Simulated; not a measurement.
# NiCu2, a composed functional: a self-consistent calculation at fixed positions

Program: an electronic-structure code (development build), plane waves with its own PAW datasets. The cell is a known structure type with other elements put in, at an estimated volume. It was generated, and needn't be a real material.

## Input

Lengths are in Å, energies in eV and positions fractional. Keys for the starting density, mixing and convergence are left out.

```yaml
crystal:
  lattice:
    - [0.0, 2.615527, 2.615527]
    - [2.615527, 0.0, 2.615527]
    - [2.615527, 2.615527, 0.0]
  atoms:
    - { symbol: Ni, position: [0.0, 0.0, 0.0] }
    - { symbol: Cu, position: [0.25, 0.25, 0.25] }
    - { symbol: Cu, position: [0.75, 0.75, 0.75] }
kpoints:
  mp_grid: { grid: [4, 4, 4], shift: [0, 0, 0] }
magnetization:
  spin_polarized: false
scf:
  occupations: { method: fermi_dirac }
hamiltonian:
  pseudopotentials: { kind: paw }
  xc:
    exchange: hjs_pbesol
    correlation: pbesol
    exx: { coeff: 0.242, omega: 0.278 }
basis:
  ecutwfc: 420
```

## Result

The hybrid ran on the mesh above. Its free energy and density were then corrected to a 6×6×6 mesh, by adding the change that a PBEsol run showed between the two meshes.

- Free energy: -19006.6725 eV per cell, -6335.5575 eV per atom (its zero depends on the PAW datasets)
- Valence electrons: 56
- k-points at the start of the run: 8
- Spin: not polarised

Electrons near each atom are the smooth valence density's integral over a sphere (radii in Å: Ni 1.38, Cu 1.40). The spheres may overlap, only waves up to 11 Å⁻¹ are summed, and the values aren't ionic charges.

| Atom | Electrons |
|---|---|
| Ni 1 | 18.42 |
| Cu 2 | 18.97 |
| Cu 3 | 18.97 |

Long-wave Fourier components of the smooth valence density, as its integral over the cell times exp(-iG·r), in electrons:

| h k l | d, Å | Re | Im |
|---|---|---|---|
| 0 0 1 | 3.020 | 13.7 | 0.00 |
| 0 1 0 | 3.020 | 13.7 | 0.00 |
| 1 0 0 | 3.020 | 13.7 | 0.00 |
| 1 1 1 | 3.020 | 13.7 | 0.00 |
| 0 1 1 | 2.615 | -14.5 | 0.00 |
| 1 0 1 | 2.615 | -14.5 | 0.00 |
| 1 1 0 | 2.615 | -14.5 | 0.00 |
| 0 1 -1 | 1.849 | 31.2 | 0.00 |
| 1 0 -1 | 1.849 | 31.2 | 0.00 |
| 1 1 2 | 1.849 | 31.2 | 0.00 |
| 1 2 1 | 1.849 | 31.2 | 0.00 |
| 1 -1 0 | 1.849 | 31.2 | 0.00 |
| 2 1 1 | 1.849 | 31.2 | 0.00 |
| 0 1 2 | 1.577 | 8.31 | 0.00 |

This state isn't known to be the ground state.
